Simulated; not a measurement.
# O7Mn2Sn2Ge, a composed functional: a self-consistent calculation at fixed positions

Program: an electronic-structure code (development build), plane waves with its own PAW datasets. The cell is a crystal's, with a point defect. It was generated, and needn't be a real material.

## Input

Lengths are in Å, energies in eV and positions fractional. Keys for the starting density, mixing and convergence are left out.

```yaml
crystal:
  lattice:
    - [3.580735, 4.819096, 0.047157]
    - [3.476939, -4.73889, 0.00864]
    - [1.021916, -0.007848, -4.955821]
  atoms:
    - { symbol: O, position: [0.012162, 0.997803, 0.989974] }
    - { symbol: O, position: [0.386363, 0.086613, 0.295487] }
    - { symbol: O, position: [0.929577, 0.614117, 0.710605] }
    - { symbol: O, position: [0.619466, 0.935793, 0.710094] }
    - { symbol: O, position: [0.068238, 0.380356, 0.293316] }
    - { symbol: Mn, position: [0.304886, 0.686705, 0.503948] }
    - { symbol: Mn, position: [0.700066, 0.297776, 0.492929] }
    - { symbol: Sn, position: [0.206512, 0.20005, 0.114182] }
    - { symbol: Sn, position: [0.793875, 0.791435, 0.894377] }
    - { symbol: O, position: [0.391948, 0.389519, 0.76292] }
    - { symbol: O, position: [0.617789, 0.612388, 0.241562] }
    - { symbol: Ge, position: [0.27016, 0.105254, 0.633182] }
kpoints:
  mp_grid: { grid: [3, 3, 4], shift: [0.0, 0.0, 0.5] }
magnetization:
  spin_polarized: false
scf:
  occupations: { method: fermi_dirac, width: 0.0202 }
  lower_state_search: "off"
hamiltonian:
  pseudopotentials: { kind: paw }
  xc: { exchange: r2scan, correlation: pbe }
total_charge: 1
basis:
  ecutwfc: 500
```

## Result

- Free energy: -28156.7506 eV per cell, -2346.3959 eV per atom (its zero depends on the PAW datasets)
- Energy extrapolated to zero smearing: -28156.7395 eV per cell
- Valence electrons: 113
- k-points at the start of the run: 18
- Spin: not polarised

Electrons near each atom are the smooth valence density's integral over a sphere (radii in Å: O 0.95, Mn 1.40, Sn 1.40, Ge 1.40). The spheres may overlap, only waves up to 11 Å⁻¹ are summed, and the values aren't ionic charges.

| Atom | Electrons |
|---|---|
| O 1 | 6.33 |
| O 2 | 5.97 |
| O 3 | 5.74 |
| O 4 | 5.76 |
| O 5 | 5.74 |
| Mn 6 | 13.72 |
| Mn 7 | 13.87 |
| Sn 8 | 14.58 |
| Sn 9 | 14.19 |
| O 10 | 5.74 |
| O 11 | 5.63 |
| Ge 12 | 13.77 |

Long-wave Fourier components of the smooth valence density, as its integral over the cell times exp(-iG·r), in electrons:

| h k l | d, Å | Re | Im |
|---|---|---|---|
| 1 0 0 | 5.669 | -4.87 | -11.7 |
| 0 1 0 | 5.545 | 5.60 | -8.17 |
| 0 0 1 | 4.964 | -16.0 | 8.46 |
| 1 -1 0 | 4.778 | 15.8 | -10.2 |
| 1 0 1 | 4.058 | 9.61 | 6.33 |
| 0 1 1 | 4.033 | -1.74 | 12.3 |
| 1 0 -1 | 3.478 | 22.4 | 7.34 |
| 1 1 0 | 3.461 | -12.6 | -6.71 |
| 1 -1 -1 | 3.456 | 28.9 | 0.84 |
| 0 1 -1 | 3.435 | 21.2 | -1.09 |
| 1 -1 1 | 3.429 | 40.5 | 7.28 |
| 1 1 1 | 3.140 | -32.4 | -0.97 |
| 2 -1 0 | 2.920 | 7.37 | -5.69 |
| 1 -2 0 | 2.868 | 26.0 | -5.77 |

This state isn't known to be the ground state.
